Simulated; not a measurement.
# Tl4K4O4, r2SCAN: a self-consistent calculation at fixed positions

Program: an electronic-structure code (development build), plane waves with its own PAW datasets. The cell is a slab in vacuum. It was generated, and needn't be a real material.

## Input

Lengths are in Å, energies in eV and positions fractional. Keys for the starting density, mixing and convergence are left out.

```yaml
crystal:
  lattice:
    - [6.314536, 0.0, 0.0]
    - [-0.014611, 3.702071, 0.0]
    - [0.0, 0.0, 26.21848159]
  atoms:
    - { symbol: Tl, position: [0.056673, 0.98227, 0.43172744] }
    - { symbol: Tl, position: [0.363114, 0.530318, 0.67463656] }
    - { symbol: Tl, position: [0.226669, 0.539928, 0.32807547] }
    - { symbol: Tl, position: [0.511872, 0.986171, 0.56519622] }
    - { symbol: K, position: [0.747605, 0.98746, 0.32419879] }
    - { symbol: K, position: [0.976577, 0.505058, 0.56132148] }
    - { symbol: K, position: [0.577189, 0.539384, 0.43651007] }
    - { symbol: K, position: [0.837254, 0.020953, 0.67580121] }
    - { symbol: O, position: [0.897177, 0.479171, 0.38091786] }
    - { symbol: O, position: [0.198883, 0.011562, 0.62325047] }
    - { symbol: O, position: [0.403311, 0.995402, 0.37399972] }
    - { symbol: O, position: [0.662061, 0.524918, 0.62589273] }
kpoints:
  mp_grid: { grid: [3, 5, 1], shift: [0.5, 0.5, 0.0] }
magnetization:
  spin_polarized: false
scf:
  occupations: { method: fermi_dirac }
  lower_state_search: "off"
hamiltonian:
  pseudopotentials: { kind: paw }
  xc: r2scan
efield:
  axis: 3
  dipole_correction: true
  amplitude: 0.166
basis:
  ecutwfc: 500
```

## Result

- Free energy: -54280.1175 eV per cell, -4523.3431 eV per atom (its zero depends on the PAW datasets)
- Energy extrapolated to zero smearing: -54280.1170 eV per cell
- Valence electrons: 112
- k-points at the start of the run: 8
- Spin: not polarised

Electrons near each atom are the smooth valence density's integral over a sphere (radii in Å: Tl 1.40, K 1.40, O 0.95). The spheres may overlap, only waves up to 11 Å⁻¹ are summed, and the values aren't ionic charges.

| Atom | Electrons |
|---|---|
| Tl 1 | 11.22 |
| Tl 2 | 11.26 |
| Tl 3 | 11.24 |
| Tl 4 | 11.20 |
| K 5 | 7.91 |
| K 6 | 7.86 |
| K 7 | 7.90 |
| K 8 | 7.90 |
| O 9 | 5.58 |
| O 10 | 5.53 |
| O 11 | 5.55 |
| O 12 | 5.59 |

Long-wave Fourier components of the smooth valence density, as its integral over the cell times exp(-iG·r), in electrons:

| h k l | d, Å | Re | Im |
|---|---|---|---|
| 0 0 1 | 26.218 | -77.0 | -0.15 |
| 0 0 2 | 13.109 | 4.78 | 0.72 |
| 0 0 3 | 8.739 | 42.6 | -1.23 |
| 0 0 4 | 6.555 | -37.9 | 0.76 |
| 1 0 0 | 6.314 | -3.02 | -4.25 |
| 1 0 1 | 6.139 | -0.28 | -6.79 |
| 1 0 -1 | 6.139 | 3.27 | 9.33 |
| 1 0 2 | 5.689 | 3.69 | 14.5 |
| 1 0 -2 | 5.689 | -0.82 | -6.10 |
| 0 0 5 | 5.244 | 8.12 | 0.68 |
| 1 0 3 | 5.118 | -4.09 | -12.9 |
| 1 0 -3 | 5.118 | -1.45 | 0.79 |
| 1 0 4 | 4.548 | 1.45 | 5.39 |
| 1 0 -4 | 4.548 | 1.30 | -0.03 |

This state isn't known to be the ground state.
